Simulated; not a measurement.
# SnPb2S4, r2SCAN0: a self-consistent calculation at fixed positions

Program: an electronic-structure code (development build), plane waves with its own PAW datasets. The cell is a known structure type with other elements put in, then strained and with its atoms displaced. It was generated, and needn't be a real material.

## Input

Lengths are in Å, energies in eV and positions fractional. Keys for the starting density, mixing and convergence are left out.

```yaml
crystal:
  lattice:
    - [-0.205934, 6.100732, -0.04905]
    - [5.719891, -0.205934, -0.024936]
    - [2.780037, 2.992755, -5.640227]
  atoms:
    - { symbol: Sn, position: [0.962154, 0.065555, 0.040413] }
    - { symbol: Pb, position: [0.025827, 0.542266, 0.935864] }
    - { symbol: Pb, position: [0.554326, 0.023541, 0.003828] }
    - { symbol: S, position: [0.323636, 0.327824, 0.806092] }
    - { symbol: S, position: [0.618158, 0.156862, 0.284624] }
    - { symbol: S, position: [0.94341, 0.88461, 0.732394] }
    - { symbol: S, position: [0.137092, 0.616612, 0.230932] }
kpoints:
  mp_grid: { grid: [2, 2, 2], shift: [0, 0, 0] }
magnetization:
  spin_polarized: false
scf:
  occupations: { method: methfessel_paxton, width: 0.0353 }
hamiltonian:
  pseudopotentials: { kind: paw }
  xc: r2scan0
basis:
  ecutwfc: 500
```

## Result

The hybrid ran on the mesh above. Its free energy and density were then corrected to a 4×4×3 mesh, by adding the change that an r2SCAN run showed between the two meshes.

- Free energy: -33490.5370 eV per cell, -4784.3624 eV per atom (its zero depends on the PAW datasets)
- Valence electrons: 66
- k-points at the start of the run: 8
- Spin: not polarised

Electrons near each atom are the smooth valence density's integral over a sphere (radii in Å: Sn 1.40, Pb 1.40, S 1.32). The spheres may overlap, only waves up to 11 Å⁻¹ are summed, and the values aren't ionic charges.

| Atom | Electrons |
|---|---|
| Sn 1 | 12.90 |
| Pb 2 | 12.57 |
| Pb 3 | 12.17 |
| S 4 | 5.74 |
| S 5 | 5.46 |
| S 6 | 5.55 |
| S 7 | 5.21 |

Long-wave Fourier components of the smooth valence density, as its integral over the cell times exp(-iG·r), in electrons:

| h k l | d, Å | Re | Im |
|---|---|---|---|
| 0 0 1 | 5.603 | 33.4 | 1.04 |
| 1 0 1 | 5.388 | 13.5 | 6.50 |
| 1 0 0 | 5.313 | 13.4 | 1.74 |
| 0 1 1 | 5.106 | 6.75 | -8.35 |
| 0 1 0 | 5.068 | 10.9 | -4.92 |
| 1 -1 0 | 4.318 | -11.5 | 5.32 |
| 1 1 1 | 4.027 | -8.45 | 0.15 |
| 1 -1 1 | 3.428 | -5.50 | 14.0 |
| 1 -1 -1 | 3.412 | -10.4 | -0.78 |
| 1 1 2 | 3.297 | -9.85 | -15.9 |
| 1 1 0 | 3.243 | -5.80 | 16.8 |
| 1 0 2 | 3.208 | 6.22 | 4.06 |
| 1 0 -1 | 3.160 | 5.29 | -1.18 |
| 0 1 2 | 3.139 | 9.13 | -12.1 |

This state isn't known to be the ground state.
